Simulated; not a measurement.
# O8Rb4Li2V2, a composed functional: a self-consistent calculation at fixed positions

Program: an electronic-structure code (development build), plane waves with its own PAW datasets. The cell is disordered. It was generated, and needn't be a real material.

## Input

Lengths are in Å, energies in eV and positions fractional. Keys for the starting density, mixing and convergence are left out.

```yaml
crystal:
  lattice:
    - [7.618597, -0.256622, -0.927491]
    - [-0.468586, 6.64381, -0.491815]
    - [-0.796029, -0.228366, 6.208697]
  atoms:
    - { symbol: O, position: [0.891011, 0.211115, 0.830313] }
    - { symbol: O, position: [0.919391, 0.366462, 0.626373] }
    - { symbol: O, position: [0.922077, 0.840728, 0.336553] }
    - { symbol: O, position: [0.188394, 0.907218, 0.261697] }
    - { symbol: Rb, position: [0.679012, 0.745981, 0.789049] }
    - { symbol: Rb, position: [0.13731, 0.748792, 0.719469] }
    - { symbol: O, position: [0.85692, 0.018661, 0.603331] }
    - { symbol: O, position: [0.439862, 0.740424, 0.050778] }
    - { symbol: Li, position: [0.663553, 0.954024, 0.28478] }
    - { symbol: Li, position: [0.403382, 0.115137, 0.063237] }
    - { symbol: O, position: [0.373893, 0.485144, 0.868263] }
    - { symbol: O, position: [0.269305, 0.455861, 0.494088] }
    - { symbol: Rb, position: [0.703163, 0.479797, 0.260125] }
    - { symbol: Rb, position: [0.521097, 0.209573, 0.641984] }
    - { symbol: V, position: [0.071776, 0.460513, 0.09537] }
    - { symbol: V, position: [0.086507, 0.154593, 0.468992] }
kpoints:
  mp_grid: { grid: [3, 3, 3], shift: [0.0, 0.5, 0.5] }
magnetization:
  spin_polarized: false
scf:
  occupations: { method: fermi_dirac }
  lower_state_search: "off"
hamiltonian:
  pseudopotentials: { kind: paw }
  xc: { exchange: { b88: 0.19, rpw86: 0.81 }, correlation: pbe }
basis:
  ecutwfc: 420
```

## Result

- Free energy: -24034.3187 eV per cell, -1502.1449 eV per atom (its zero depends on the PAW datasets)
- Energy extrapolated to zero smearing: -24034.0267 eV per cell
- Valence electrons: 116
- k-points at the start of the run: 14
- Spin: not polarised

Electrons near each atom are the smooth valence density's integral over a sphere (radii in Å: O 0.95, Rb 1.40, Li 1.40, V 1.40). The spheres may overlap, only waves up to 11 Å⁻¹ are summed, and the values aren't ionic charges.

| Atom | Electrons |
|---|---|
| O 1 | 5.38 |
| O 2 | 5.43 |
| O 3 | 5.41 |
| O 4 | 5.34 |
| Rb 5 | 7.48 |
| Rb 6 | 7.53 |
| O 7 | 5.44 |
| O 8 | 5.39 |
| Li 9 | 2.74 |
| Li 10 | 2.34 |
| O 11 | 5.34 |
| O 12 | 5.40 |
| Rb 13 | 7.51 |
| Rb 14 | 7.52 |
| V 15 | 11.43 |
| V 16 | 11.61 |

Long-wave Fourier components of the smooth valence density, as its integral over the cell times exp(-iG·r), in electrons:

| h k l | d, Å | Re | Im |
|---|---|---|---|
| 1 0 0 | 7.389 | 19.5 | -5.00 |
| 0 1 0 | 6.594 | -6.54 | -5.15 |
| 0 0 1 | 6.024 | -10.2 | 4.25 |
| 1 0 -1 | 5.396 | -7.68 | 3.21 |
| 1 -1 0 | 5.251 | 3.86 | 14.5 |
| 0 1 -1 | 4.761 | -20.6 | 13.5 |
| 1 1 0 | 4.645 | 4.32 | -2.41 |
| 1 1 -1 | 4.227 | 1.85 | -10.2 |
| 0 1 1 | 4.189 | -9.01 | 12.5 |
| 1 0 1 | 4.174 | -18.7 | -7.10 |
| 1 -1 -1 | 4.126 | -4.51 | 7.30 |
| 1 -1 1 | 3.809 | -24.3 | 3.13 |
| 2 0 0 | 3.695 | 6.76 | -4.76 |
| 2 0 -1 | 3.586 | 16.5 | 1.15 |

This state isn't known to be the ground state.
